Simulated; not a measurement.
# Ba2Pd3Br2O4, r2SCAN: a self-consistent calculation at fixed positions

Program: an electronic-structure code (development build), plane waves with its own PAW datasets. The cell is a known structure type with other elements put in, at an estimated volume. It was generated, and needn't be a real material.

## Input

Lengths are in Å, energies in eV and positions fractional. Keys for the starting density, mixing and convergence are left out.

```yaml
crystal:
  lattice:
    - [0.0, 5.607161, 0.0]
    - [5.607161, 0.0, 0.0]
    - [2.803581, 2.803581, -7.367749]
  atoms:
    - { symbol: Ba, position: [0.365, 0.365, 0.27] }
    - { symbol: Ba, position: [0.635, 0.635, 0.73] }
    - { symbol: Pd, position: [0.5, 0.0, 0.0] }
    - { symbol: Pd, position: [0.0, 0.5, 0.0] }
    - { symbol: Pd, position: [0.0, 0.0, 0.0] }
    - { symbol: Br, position: [0.75, 0.25, 0.5] }
    - { symbol: Br, position: [0.25, 0.75, 0.5] }
    - { symbol: O, position: [0.25, 0.25, 0.0] }
    - { symbol: O, position: [0.25, 0.75, 0.0] }
    - { symbol: O, position: [0.75, 0.75, 0.0] }
    - { symbol: O, position: [0.75, 0.25, 0.0] }
kpoints:
  mp_grid: { grid: [4, 4, 3], shift: [0.5, 0.5, 0.0] }
magnetization:
  spin_polarized: false
scf:
  occupations: { method: fermi_dirac, width: 0.0167 }
  lower_state_search: "off"
hamiltonian:
  pseudopotentials: { kind: paw }
  xc: r2scan
basis:
  ecutwfc: 500
```

## Result

- Free energy: -40751.3419 eV per cell, -3704.6674 eV per atom (its zero depends on the PAW datasets)
- Energy extrapolated to zero smearing: -40751.3415 eV per cell
- Valence electrons: 112
- k-points at the start of the run: 16
- Spin: not polarised

Electrons near each atom are the smooth valence density's integral over a sphere (radii in Å: Ba 1.40, Pd 1.40, Br 1.40, O 0.95). The spheres may overlap, only waves up to 11 Å⁻¹ are summed, and the values aren't ionic charges.

| Atom | Electrons |
|---|---|
| Ba 1 | 7.35 |
| Ba 2 | 7.35 |
| Pd 3 | 17.80 |
| Pd 4 | 17.80 |
| Pd 5 | 17.83 |
| Br 6 | 6.15 |
| Br 7 | 6.15 |
| O 8 | 5.76 |
| O 9 | 5.76 |
| O 10 | 5.76 |
| O 11 | 5.76 |

Long-wave Fourier components of the smooth valence density, as its integral over the cell times exp(-iG·r), in electrons:

| h k l | d, Å | Re | Im |
|---|---|---|---|
| 0 0 1 | 7.368 | 58.5 | 0.00 |
| 0 1 0 | 5.241 | 6.57 | 0.00 |
| 0 1 1 | 5.241 | 6.57 | 0.00 |
| 1 0 0 | 5.241 | 6.57 | 0.00 |
| 1 0 1 | 5.241 | 6.57 | 0.00 |
| 1 -1 0 | 3.965 | -12.2 | 0.00 |
| 1 1 1 | 3.965 | -12.2 | 0.00 |
| 0 1 2 | 3.695 | 20.9 | 0.00 |
| 0 1 -1 | 3.695 | 20.9 | 0.00 |
| 1 0 2 | 3.695 | 20.9 | 0.00 |
| 1 0 -1 | 3.695 | 20.9 | 0.00 |
| 0 0 2 | 3.684 | 58.1 | 0.00 |
| 1 1 2 | 3.491 | -6.48 | 0.00 |
| 1 -1 1 | 3.491 | -6.48 | 0.00 |

This state isn't known to be the ground state.
